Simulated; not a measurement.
# HfF5, r2SCAN: a self-consistent calculation at fixed positions

Program: an electronic-structure code (development build), plane waves with its own PAW datasets. The system is an isolated atom, molecule or cluster in a periodic box.

## Input

Lengths are in Å, energies in eV and positions fractional. Keys for the starting density, mixing and convergence are left out.

```yaml
crystal:
  lattice:
    - [12.41896, 0.0, 0.0]
    - [0.0, 12.41896, 0.0]
    - [0.0, 0.0, 12.41896]
  atoms:
    - { symbol: Hf, position: [0.5, 0.5, 0.5] }
    - { symbol: F, position: [0.686165084, 0.5, 0.5] }
    - { symbol: F, position: [0.406917458, 0.661223692, 0.5] }
    - { symbol: F, position: [0.406917458, 0.338776308, 0.5] }
    - { symbol: F, position: [0.5, 0.5, 0.686165084] }
    - { symbol: F, position: [0.5, 0.5, 0.313834916] }
kpoints:
  mp_grid: { grid: [1, 1, 1], shift: [0.0, 0.0, 0.0] }
magnetization:
  spin_polarized: false
scf:
  occupations: { method: gaussian, width: 0.0462 }
  lower_state_search: "off"
hamiltonian:
  pseudopotentials: { kind: paw }
  xc: r2scan
total_charge: -1
basis:
  ecutwfc: 500
```

## Result

- Free energy: -19787.9742 eV per cell, -3297.9957 eV per atom (its zero depends on the PAW datasets)
- Energy extrapolated to zero smearing: -19787.9742 eV per cell
- Valence electrons: 62
- k-points at the start of the run: 1
- Spin: not polarised

Electrons near each atom are the smooth valence density's integral over a sphere (radii in Å: Hf 1.40, F 0.96). The spheres may overlap, only waves up to 11 Å⁻¹ are summed, and the values aren't ionic charges.

| Atom | Electrons |
|---|---|
| Hf 1 | 23.23 |
| F 2 | 6.63 |
| F 3 | 6.63 |
| F 4 | 6.63 |
| F 5 | 6.63 |
| F 6 | 6.63 |

Long-wave Fourier components of the smooth valence density, as its integral over the cell times exp(-iG·r), in electrons:

| h k l | d, Å | Re | Im |
|---|---|---|---|
| 0 0 1 | 12.419 | -51.7 | 0.00 |
| 0 1 0 | 12.419 | -53.8 | 0.00 |
| 1 0 0 | 12.419 | -53.8 | -1.35 |
| 0 1 1 | 8.781 | 43.8 | 0.00 |
| 0 1 -1 | 8.781 | 43.8 | 0.00 |
| 1 0 1 | 8.781 | 43.8 | 1.32 |
| 1 0 -1 | 8.781 | 43.8 | 1.32 |
| 1 1 0 | 8.781 | 47.0 | -2.43 |
| 1 -1 0 | 8.781 | 47.0 | -2.43 |
| 1 1 1 | 7.170 | -37.3 | 2.38 |
| 1 1 -1 | 7.170 | -37.3 | 2.38 |
| 1 -1 1 | 7.170 | -37.3 | 2.38 |
| 1 -1 -1 | 7.170 | -37.3 | 2.38 |
| 0 0 2 | 6.210 | 33.4 | 0.00 |

This state isn't known to be the ground state.
